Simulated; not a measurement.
# Li2B2H8, r2SCAN: a self-consistent calculation at fixed positions

Program: an electronic-structure code (development build), plane waves with its own PAW datasets. The cell is a crystal's, with a point defect. It was generated, and needn't be a real material.

## Input

Lengths are in Å, energies in eV and positions fractional. Keys for the starting density, mixing and convergence are left out.

```yaml
crystal:
  lattice:
    - [2.177083, 3.770512, 0.000384]
    - [-2.177709, 3.770874, 0.000499]
    - [-0.000187, 0.00083, 7.091086]
  atoms:
    - { symbol: Li, position: [0.319628, 0.354619, 0.996091] }
    - { symbol: Li, position: [0.663112, 0.661689, 0.506067] }
    - { symbol: B, position: [0.318121, 0.338641, 0.577626] }
    - { symbol: H, position: [0.682475, 0.652609, 0.074946] }
    - { symbol: H, position: [0.308791, 0.354247, 0.423065] }
    - { symbol: H, position: [0.659346, 0.657998, 0.901469] }
    - { symbol: H, position: [0.17508, 0.215671, 0.631368] }
    - { symbol: H, position: [0.791736, 0.426645, 0.125851] }
    - { symbol: H, position: [0.604074, 0.190101, 0.628426] }
    - { symbol: H, position: [0.791874, 0.779454, 0.124451] }
    - { symbol: H, position: [0.195856, 0.594477, 0.642919] }
    - { symbol: B, position: [0.41397, 0.78493, 0.13079] }
kpoints:
  mp_grid: { grid: [5, 5, 3], shift: [0.0, 0.0, 0.0] }
magnetization:
  spin_polarized: false
scf:
  occupations: { method: cold, width: 0.1656 }
  lower_state_search: "off"
hamiltonian:
  pseudopotentials: { kind: paw }
  xc: r2scan
basis:
  ecutwfc: 500
```

## Result

- Free energy: -844.9263 eV per cell, -70.4105 eV per atom (its zero depends on the PAW datasets)
- Energy extrapolated to zero smearing: -844.9263 eV per cell
- Valence electrons: 20
- k-points at the start of the run: 38
- Spin: not polarised

Electrons near each atom are the smooth valence density's integral over a sphere (radii in Å: Li 1.40, B 1.15, H 0.66). The spheres may overlap, only waves up to 11 Å⁻¹ are summed, and the values aren't ionic charges.

| Atom | Electrons |
|---|---|
| Li 1 | 2.46 |
| Li 2 | 2.32 |
| B 3 | 4.21 |
| H 4 | 1.00 |
| H 5 | 0.87 |
| H 6 | 0.58 |
| H 7 | 0.89 |
| H 8 | 0.68 |
| H 9 | 0.83 |
| H 10 | 0.66 |
| H 11 | 0.89 |
| B 12 | 2.75 |

Long-wave Fourier components of the smooth valence density, as its integral over the cell times exp(-iG·r), in electrons:

| h k l | d, Å | Re | Im |
|---|---|---|---|
| 0 0 1 | 7.091 | -0.47 | 0.02 |
| 0 1 0 | 3.772 | -4.86 | 0.08 |
| 1 0 0 | 3.771 | -5.00 | -1.98 |
| 1 1 0 | 3.771 | -4.04 | -0.01 |
| 0 0 2 | 3.546 | 5.61 | -6.36 |
| 0 1 1 | 3.330 | 2.77 | 1.40 |
| 1 1 1 | 3.330 | -1.43 | -2.06 |
| 0 1 -1 | 3.330 | -1.89 | 2.28 |
| 1 0 1 | 3.329 | 1.12 | 1.17 |
| 1 0 -1 | 3.329 | -1.66 | 0.36 |
| 1 1 -1 | 3.329 | 3.13 | -1.00 |
| 0 1 2 | 2.583 | -2.64 | 0.14 |
| 1 1 2 | 2.583 | -2.42 | 0.90 |
| 1 0 2 | 2.583 | -2.70 | 0.35 |

This state isn't known to be the ground state.
